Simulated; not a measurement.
# MoCsH3, a composed functional: a self-consistent calculation at fixed positions

Program: an electronic-structure code (development build), plane waves with its own PAW datasets. The cell is a known structure type with other elements put in, at an estimated volume. It was generated, and needn't be a real material.

## Input

Lengths are in Å, energies in eV and positions fractional. Keys for the starting density, mixing and convergence are left out.

```yaml
crystal:
  lattice:
    - [3.94518853, 0.0, 0.0]
    - [0.0, 3.94518853, 0.0]
    - [0.0, 0.0, 3.94518853]
  atoms:
    - { symbol: Mo, position: [0.5, 0.5, 0.5] }
    - { symbol: Cs, position: [0.0, 0.0, 0.0] }
    - { symbol: H, position: [0.0, 0.0, 0.5] }
    - { symbol: H, position: [0.5, 0.0, 0.0] }
    - { symbol: H, position: [0.0, 0.5, 0.0] }
kpoints:
  mp_grid: { grid: [5, 5, 5], shift: [0.5, 0.5, 0.5] }
magnetization:
  spin_polarized: false
scf:
  occupations: { method: fermi_dirac, width: 0.1257 }
  lower_state_search: "off"
hamiltonian:
  pseudopotentials: { kind: paw }
  xc:
    exchange: { pbe: { weight: 1.0, kappa: 0.452, mu: 0.1646 } }
    correlation: pbesol
basis:
  ecutwfc: 420
```

## Result

- Free energy: -10575.1568 eV per cell, -2115.0314 eV per atom (its zero depends on the PAW datasets)
- Energy extrapolated to zero smearing: -10575.0088 eV per cell
- Valence electrons: 26
- k-points at the start of the run: 10
- Spin: not polarised

Electrons near each atom are the smooth valence density's integral over a sphere (radii in Å: Mo 1.40, Cs 1.40, H 0.66). The spheres may overlap, only waves up to 11 Å⁻¹ are summed, and the values aren't ionic charges.

| Atom | Electrons |
|---|---|
| Mo 1 | 12.18 |
| Cs 2 | 7.06 |
| H 3 | 0.62 |
| H 4 | 0.62 |
| H 5 | 0.62 |

Long-wave Fourier components of the smooth valence density, as its integral over the cell times exp(-iG·r), in electrons:

| h k l | d, Å | Re | Im |
|---|---|---|---|
| 0 0 1 | 3.945 | -4.27 | 0.00 |
| 0 1 0 | 3.945 | -4.27 | 0.00 |
| 1 0 0 | 3.945 | -4.27 | 0.00 |
| 0 1 1 | 2.790 | 8.90 | 0.00 |
| 0 1 -1 | 2.790 | 8.90 | 0.00 |
| 1 0 1 | 2.790 | 8.90 | 0.00 |
| 1 0 -1 | 2.790 | 8.90 | 0.00 |
| 1 1 0 | 2.790 | 8.90 | 0.00 |
| 1 -1 0 | 2.790 | 8.90 | 0.00 |
| 1 1 1 | 2.278 | -5.69 | 0.00 |
| 1 1 -1 | 2.278 | -5.69 | 0.00 |
| 1 -1 1 | 2.278 | -5.69 | 0.00 |
| 1 -1 -1 | 2.278 | -5.69 | 0.00 |
| 0 0 2 | 1.973 | 6.07 | 0.00 |

This state isn't known to be the ground state.
